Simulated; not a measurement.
# NaO2Cu, PBE with spin-orbit coupling: a self-consistent calculation at fixed positions

Program: an electronic-structure code (development build), plane waves with its own PAW datasets. The cell is strained, with displaced atoms. It was generated, and needn't be a real material.

## Input

Lengths are in Å, energies in eV and positions fractional. Keys for the starting density, mixing and convergence are left out.

```yaml
crystal:
  lattice:
    - [-0.004105, 2.763589, -0.002374]
    - [3.177854, -1.38654, -0.000794]
    - [-0.052564, 1.386406, -5.267591]
  atoms:
    - { symbol: Na, position: [0.552284, 0.470284, 0.483796] }
    - { symbol: O, position: [0.347717, 0.870194, 0.201219] }
    - { symbol: O, position: [0.64512, 0.094365, 0.787117] }
    - { symbol: Cu, position: [0.995134, 0.071783, 0.035071], spin: 1, spin_axis: [-0.00965, 0.25452, -0.96702] }
kpoints:
  mp_grid: { grid: [7, 6, 4], shift: [0.5, 0.0, 0.5] }
magnetization:
  noncollinear: true
  spin_orbit: true
scf:
  occupations: { method: fermi_dirac, width: 0.1137 }
hamiltonian:
  pseudopotentials: { kind: paw_fr }
  xc: pbe
basis:
  ecutwfc: 420
```

## Result

- Free energy: -9244.9329 eV per cell, -2311.2332 eV per atom (its zero depends on the PAW datasets)
- Energy extrapolated to zero smearing: -9244.9248 eV per cell
- Valence electrons: 40
- k-points at the start of the run: 168
- Spin: spinor wavefunctions, with every site's spin moment under 0.01 μB

Electrons near each atom are the smooth valence density's integral over a sphere (radii in Å: Na 1.40, O 0.95, Cu 1.40). The spheres may overlap, only waves up to 11 Å⁻¹ are summed, and the values aren't ionic charges.

| Atom | Electrons |
|---|---|
| Na 1 | 8.43 |
| O 2 | 5.77 |
| O 3 | 5.59 |
| Cu 4 | 20.00 |

Long-wave Fourier components of the smooth valence density, as its integral over the cell times exp(-iG·r), in electrons:

| h k l | d, Å | Re | Im |
|---|---|---|---|
| 0 0 1 | 5.266 | 11.8 | -4.38 |
| 0 1 0 | 3.176 | 13.5 | -6.85 |
| 0 1 -1 | 2.730 | 16.2 | -2.79 |
| 0 1 1 | 2.709 | 23.5 | -5.71 |
| 0 0 2 | 2.633 | 11.3 | -5.00 |
| 1 -1 1 | 2.469 | 3.37 | 6.06 |
| 1 -1 0 | 2.463 | 9.40 | 3.70 |
| 1 0 0 | 2.462 | 2.73 | 2.22 |
| 1 0 1 | 2.460 | 11.6 | -4.24 |
| 1 -1 2 | 2.061 | 21.4 | -1.28 |
| 1 0 -1 | 2.055 | 20.1 | 0.54 |
| 1 0 2 | 2.051 | 5.85 | -3.89 |
| 1 -1 -1 | 2.051 | 4.17 | 10.6 |
| 0 1 -2 | 2.036 | 0.10 | -0.27 |

This state isn't known to be the ground state.
